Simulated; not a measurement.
# O2Pr, a composed functional: a self-consistent calculation at fixed positions

Program: an electronic-structure code (development build), plane waves with its own PAW datasets. The cell is a slab in vacuum. It was generated, and needn't be a real material.

## Input

Lengths are in Å, energies in eV and positions fractional. Keys for the starting density, mixing and convergence are left out.

```yaml
crystal:
  lattice:
    - [3.865042, 0.0, 0.0]
    - [-1.994829, -3.211018, 0.0]
    - [0.0, 0.0, 18.59122029]
  atoms:
    - { symbol: O, position: [0.507502, 0.514324, 0.54279494] }
    - { symbol: O, position: [0.83925, 0.177991, 0.45720506] }
    - { symbol: Pr, position: [0.168812, 0.846349, 0.50058021] }
kpoints:
  mp_grid: { grid: [6, 6, 1], shift: [0.0, 0.5, 0.0] }
magnetization:
  spin_polarized: false
scf:
  occupations: { method: fermi_dirac }
  lower_state_search: standard
hamiltonian:
  pseudopotentials: { kind: paw }
  xc: { exchange: r2scan, correlation: pbesol }
efield:
  axis: 3
  dipole_correction: true
basis:
  ecutwfc: 500
```

## Result

- Free energy: -8101.9461 eV per cell, -2700.6487 eV per atom (its zero depends on the PAW datasets)
- Energy extrapolated to zero smearing: -8101.8645 eV per cell
- Valence electrons: 25
- k-points at the start of the run: 18
- Spin: not polarised

Electrons near each atom are the smooth valence density's integral over a sphere (radii in Å: O 0.95, Pr 1.40). The spheres may overlap, only waves up to 11 Å⁻¹ are summed, and the values aren't ionic charges.

| Atom | Electrons |
|---|---|
| O 1 | 5.66 |
| O 2 | 5.65 |
| Pr 3 | 10.39 |

Long-wave Fourier components of the smooth valence density, as its integral over the cell times exp(-iG·r), in electrons:

| h k l | d, Å | Re | Im |
|---|---|---|---|
| 0 0 1 | 18.591 | -24.1 | 0.04 |
| 0 0 2 | 9.296 | 21.7 | -0.08 |
| 0 0 3 | 6.197 | -18.1 | 0.11 |
| 0 0 4 | 4.648 | 13.9 | -0.13 |
| 0 0 5 | 3.718 | -9.54 | 0.14 |
| 1 -1 0 | 3.340 | -0.45 | -1.25 |
| 1 -1 1 | 3.287 | 1.58 | 3.34 |
| 1 -1 -1 | 3.287 | -0.57 | -0.63 |
| 1 0 0 | 3.283 | 0.72 | -1.00 |
| 1 0 1 | 3.233 | 0.27 | -0.85 |
| 1 0 -1 | 3.233 | -1.83 | 3.08 |
| 0 1 0 | 3.211 | 0.70 | 1.01 |
| 0 1 1 | 3.164 | -2.04 | -2.91 |
| 0 1 -1 | 3.164 | 0.50 | 0.70 |

This state isn't known to be the ground state.
